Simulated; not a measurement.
# Eu2Au4, a composed functional: a self-consistent calculation at fixed positions

Program: an electronic-structure code (development build), plane waves with its own PAW datasets. The cell is a slab in vacuum. It was generated, and needn't be a real material.

## Input

Lengths are in Å, energies in eV and positions fractional. Keys for the starting density, mixing and convergence are left out.

```yaml
crystal:
  lattice:
    - [5.787179, 0.0, 0.0]
    - [3.155853, 5.128463, 0.0]
    - [0.0, 0.0, 20.19827198]
  atoms:
    - { symbol: Eu, position: [0.140632, 0.236642, 0.50563923] }
    - { symbol: Eu, position: [0.440865, 0.61091, 0.57917192] }
    - { symbol: Au, position: [0.700612, 0.6825, 0.42082808] }
    - { symbol: Au, position: [0.131985, 0.728453, 0.42108355] }
    - { symbol: Au, position: [0.782587, 0.922052, 0.54324528] }
    - { symbol: Au, position: [0.663224, 0.170469, 0.42356213] }
kpoints:
  mp_grid: { grid: [4, 4, 1], shift: [0.5, 0.0, 0.0] }
magnetization:
  spin_polarized: false
scf:
  occupations: { method: fermi_dirac }
hamiltonian:
  pseudopotentials: { kind: paw }
  xc: { exchange: r2scan, correlation: pbe }
efield:
  axis: 3
  dipole_correction: true
basis:
  ecutwfc: 500
```

## Result

- Free energy: -70188.5089 eV per cell, -11698.0848 eV per atom (its zero depends on the PAW datasets)
- Energy extrapolated to zero smearing: -70188.3315 eV per cell
- Valence electrons: 110
- k-points at the start of the run: 8
- Spin: not polarised

Electrons near each atom are the smooth valence density's integral over a sphere (radii in Å: Eu 1.40, Au 1.40). The spheres may overlap, only waves up to 11 Å⁻¹ are summed, and the values aren't ionic charges.

| Atom | Electrons |
|---|---|
| Eu 1 | 14.62 |
| Eu 2 | 14.64 |
| Au 3 | 17.78 |
| Au 4 | 17.81 |
| Au 5 | 17.78 |
| Au 6 | 17.81 |

Long-wave Fourier components of the smooth valence density, as the integral over the cell of the density times exp(-iG·r), in electrons:

| h k l | d, Å | Re | Im |
|---|---|---|---|
| 0 0 1 | 20.198 | -99.2 | -13.0 |
| 0 0 2 | 10.099 | 70.3 | 21.5 |
| 0 0 3 | 6.733 | -32.6 | -22.4 |
| 1 1 0 | 5.149 | 4.84 | 17.3 |
| 0 1 0 | 5.128 | 4.06 | 19.1 |
| 0 0 4 | 5.050 | -3.06 | 15.7 |
| 1 1 1 | 4.989 | 2.35 | -13.9 |
| 1 1 -1 | 4.989 | -7.99 | -16.8 |
| 0 1 1 | 4.971 | -2.52 | -15.8 |
| 0 1 -1 | 4.971 | -7.21 | -15.4 |
| 1 0 0 | 4.929 | -2.93 | 17.5 |
| 1 0 1 | 4.788 | 7.51 | -18.9 |
| 1 0 -1 | 4.788 | -4.72 | -11.9 |
| 1 1 2 | 4.587 | -10.9 | 7.90 |

This state isn't known to be the ground state. Spin polarisation was switched off, and a magnetic state may lie much lower.
